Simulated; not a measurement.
# F6CsBr, a composed functional: a self-consistent calculation at fixed positions

Program: an electronic-structure code (development build), plane waves with its own PAW datasets. The cell matches entry 1541189 of the Crystallography Open Database, at 1.044 times its volume per atom.

## Input

Lengths are in Å, energies in eV and positions fractional. Keys for the starting density, mixing and convergence are left out.

```yaml
crystal:
  lattice:
    - [5.30348, 0.0, 0.0]
    - [-0.600459, 5.269378, 0.0]
    - [-0.600459, -0.672772, 5.226256]
  atoms:
    - { symbol: F, position: [0.0778, 0.8089, 0.7042] }
    - { symbol: F, position: [0.7042, 0.0778, 0.8089] }
    - { symbol: F, position: [0.8089, 0.7042, 0.0778] }
    - { symbol: F, position: [0.9222, 0.1911, 0.2958] }
    - { symbol: F, position: [0.2958, 0.9222, 0.1911] }
    - { symbol: F, position: [0.1911, 0.2958, 0.9222] }
    - { symbol: Cs, position: [0.5, 0.5, 0.5] }
    - { symbol: Br, position: [0.0, 0.0, 0.0] }
kpoints:
  mp_grid: { grid: [2, 2, 2], shift: [0, 0, 0] }
magnetization:
  spin_polarized: false
scf:
  occupations: { method: fermi_dirac }
hamiltonian:
  pseudopotentials: { kind: paw }
  xc: { exchange: pbesol, correlation: pbesol, exx: { coeff: 0.274 } }
basis:
  ecutwfc: 420
```

## Result

The hybrid ran on the mesh above. Its free energy and density were then corrected to a 4×4×4 mesh, by adding the change that a PBEsol run showed between the two meshes.

- Free energy: -13180.7959 eV per cell, -1647.5995 eV per atom (its zero depends on the PAW datasets)
- Valence electrons: 58
- k-points at the start of the run: 4
- Spin: not polarised

Electrons near each atom are the smooth valence density's integral over a sphere (radii in Å: F 0.96, Cs 1.40, Br 1.40). The spheres may overlap, only waves up to 11 Å⁻¹ are summed, and the values aren't ionic charges.

| Atom | Electrons |
|---|---|
| F 1 | 6.69 |
| F 2 | 6.69 |
| F 3 | 6.69 |
| F 4 | 6.69 |
| F 5 | 6.69 |
| F 6 | 6.69 |
| Cs 7 | 6.69 |
| Br 8 | 7.12 |

Long-wave Fourier components of the smooth valence density, as its integral over the cell times exp(-iG·r), in electrons:

| h k l | d, Å | Re | Im |
|---|---|---|---|
| 0 0 1 | 5.226 | 11.1 | 0.00 |
| 0 1 0 | 5.226 | 11.1 | 0.00 |
| 1 0 0 | 5.226 | 11.1 | 0.00 |
| 0 1 -1 | 3.957 | 7.75 | 0.00 |
| 1 0 -1 | 3.957 | 7.75 | 0.00 |
| 1 -1 0 | 3.957 | 7.75 | 0.00 |
| 0 1 1 | 3.480 | 6.34 | 0.00 |
| 1 0 1 | 3.480 | 6.34 | 0.00 |
| 1 1 0 | 3.480 | 6.34 | 0.00 |
| 1 -1 1 | 3.155 | 4.49 | 0.00 |
| 1 1 -1 | 3.155 | 4.49 | 0.00 |
| 1 -1 -1 | 3.155 | 4.49 | 0.00 |
| 1 1 1 | 2.693 | -26.3 | 0.00 |
| 0 0 2 | 2.613 | -6.38 | 0.00 |

This state isn't known to be the ground state.
